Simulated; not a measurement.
# BiO4H8, BLYP: a self-consistent calculation at fixed positions

Program: an electronic-structure code (development build), plane waves with its own PAW datasets. The system is an isolated atom, molecule or cluster in a periodic box.

## Input

Lengths are in Å, energies in eV and positions fractional. Keys for the starting density, mixing and convergence are left out.

```yaml
crystal:
  lattice:
    - [11.962698, 0.0, 0.0]
    - [0.0, 11.881678, 0.0]
    - [0.0, 0.0, 11.2704]
  atoms:
    - { symbol: Bi, position: [0.498826217, 0.498257354, 0.494644439] }
    - { symbol: O, position: [0.638476392, 0.522490662, 0.37778505] }
    - { symbol: H, position: [0.705154952, 0.481773188, 0.376366525] }
    - { symbol: H, position: [0.638400212, 0.574029466, 0.312956276] }
    - { symbol: O, position: [0.571020396, 0.622388723, 0.61780315] }
    - { symbol: H, position: [0.623275528, 0.608158011, 0.682412411] }
    - { symbol: H, position: [0.559214785, 0.703144414, 0.61371841] }
    - { symbol: O, position: [0.362776458, 0.471724797, 0.619381561] }
    - { symbol: H, position: [0.359344697, 0.414366495, 0.687043724] }
    - { symbol: H, position: [0.294845048, 0.511181707, 0.621673322] }
    - { symbol: O, position: [0.430033587, 0.377746359, 0.379291656] }
    - { symbol: H, position: [0.441228278, 0.296855586, 0.376476702] }
    - { symbol: H, position: [0.372109577, 0.388118803, 0.31701531] }
kpoints:
  mp_grid: { grid: [1, 1, 1], shift: [0.0, 0.0, 0.0] }
magnetization:
  spin_polarized: true
scf:
  occupations: { method: fermi_dirac }
hamiltonian:
  pseudopotentials: { kind: paw }
  xc: blyp
basis:
  ecutwfc: 420
```

## Result

- Free energy: -14823.8616 eV per cell, -1140.2970 eV per atom (its zero depends on the PAW datasets)
- Energy extrapolated to zero smearing: -14823.7286 eV per cell
- Valence electrons: 47
- k-points at the start of the run: 1
- Spin: collinear, with every site's spin moment under 0.01 μB

Electrons near each atom are the smooth valence density's integral over a sphere (radii in Å: Bi 1.40, O 0.95, H 0.66). The spheres may overlap, only waves up to 11 Å⁻¹ are summed, and the values aren't ionic charges.

| Atom | Electrons |
|---|---|
| Bi 1 | 13.08 |
| O 2 | 6.09 |
| H 3 | 1.13 |
| H 4 | 1.08 |
| O 5 | 6.02 |
| H 6 | 1.02 |
| H 7 | 1.03 |
| O 8 | 6.01 |
| H 9 | 0.90 |
| H 10 | 1.12 |
| O 11 | 6.02 |
| H 12 | 1.03 |
| H 13 | 0.98 |

Long-wave Fourier components of the smooth valence density, as its integral over the cell times exp(-iG·r), in electrons:

| h k l | d, Å | Re | Im |
|---|---|---|---|
| 1 0 0 | 11.963 | -37.5 | -0.12 |
| 0 1 0 | 11.882 | -39.9 | -0.52 |
| 0 0 1 | 11.270 | -35.6 | -0.69 |
| 1 1 0 | 8.430 | 25.0 | 0.40 |
| 1 -1 0 | 8.430 | 38.2 | -0.32 |
| 1 0 1 | 8.203 | 32.6 | 0.66 |
| 1 0 -1 | 8.203 | 25.8 | -0.52 |
| 0 1 1 | 8.177 | 25.2 | 0.90 |
| 0 1 -1 | 8.177 | 36.3 | -0.35 |
| 1 1 1 | 6.751 | -20.2 | -0.92 |
| 1 1 -1 | 6.751 | -21.5 | 0.39 |
| 1 -1 1 | 6.751 | -39.2 | -0.28 |
| 1 -1 -1 | 6.751 | -19.6 | 0.55 |
| 2 0 0 | 5.981 | 17.4 | 0.16 |

This state isn't known to be the ground state.
